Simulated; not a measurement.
# Hg2O2, PBE: a self-consistent calculation at fixed positions

Program: an electronic-structure code (development build), plane waves with its own PAW datasets. The cell is a known structure type with other elements put in, then strained and with its atoms displaced. It was generated, and needn't be a real material.

## Input

Lengths are in Å, energies in eV and positions fractional. Keys for the starting density, mixing and convergence are left out.

```yaml
crystal:
  lattice:
    - [3.027069, 1.715536, -0.025401]
    - [3.047375, -1.750437, -0.05689]
    - [0.213771, -0.054347, -5.799268]
  atoms:
    - { symbol: Hg, position: [0.005212, 0.928042, 0.013294] }
    - { symbol: Hg, position: [0.527586, 0.501684, 0.527241] }
    - { symbol: O, position: [0.368214, 0.312081, 0.164228] }
    - { symbol: O, position: [0.618597, 0.61745, 0.777021] }
kpoints:
  mp_grid: { grid: [6, 6, 3], shift: [0.0, 0.0, 0.0] }
magnetization:
  spin_polarized: false
scf:
  occupations: { method: methfessel_paxton, width: 0.2056 }
  lower_state_search: "off"
hamiltonian:
  pseudopotentials: { kind: paw }
  xc: pbe
basis:
  ecutwfc: 420
```

## Result

- Free energy: -28754.0238 eV per cell, -7188.5060 eV per atom (its zero depends on the PAW datasets)
- Energy extrapolated to zero smearing: -28754.0240 eV per cell
- Valence electrons: 52
- k-points at the start of the run: 56
- Spin: not polarised

Electrons near each atom are the smooth valence density's integral over a sphere (radii in Å: Hg 1.40, O 0.95). The spheres may overlap, only waves up to 11 Å⁻¹ are summed, and the values aren't ionic charges.

| Atom | Electrons |
|---|---|
| Hg 1 | 18.75 |
| Hg 2 | 19.51 |
| O 3 | 5.60 |
| O 4 | 6.03 |

Long-wave Fourier components of the smooth valence density, as its integral over the cell times exp(-iG·r), in electrons:

| h k l | d, Å | Re | Im |
|---|---|---|---|
| 0 0 1 | 5.795 | 4.08 | 2.18 |
| 1 1 0 | 3.034 | 22.2 | 2.42 |
| 0 1 0 | 3.023 | -6.13 | 4.49 |
| 1 0 0 | 2.995 | -5.97 | 1.47 |
| 0 0 2 | 2.898 | 17.1 | -8.40 |
| 1 1 1 | 2.745 | 6.61 | 10.9 |
| 0 1 1 | 2.726 | 14.5 | -1.10 |
| 1 0 1 | 2.671 | 14.5 | -6.74 |
| 1 0 -1 | 2.651 | 25.7 | 0.09 |
| 0 1 -1 | 2.637 | 25.1 | 7.65 |
| 1 1 -1 | 2.634 | -9.14 | 4.85 |
| 1 1 2 | 2.150 | 20.2 | 0.84 |
| 0 1 2 | 2.136 | -0.35 | 5.01 |
| 1 0 2 | 2.092 | 1.37 | 2.62 |

This state isn't known to be the ground state.
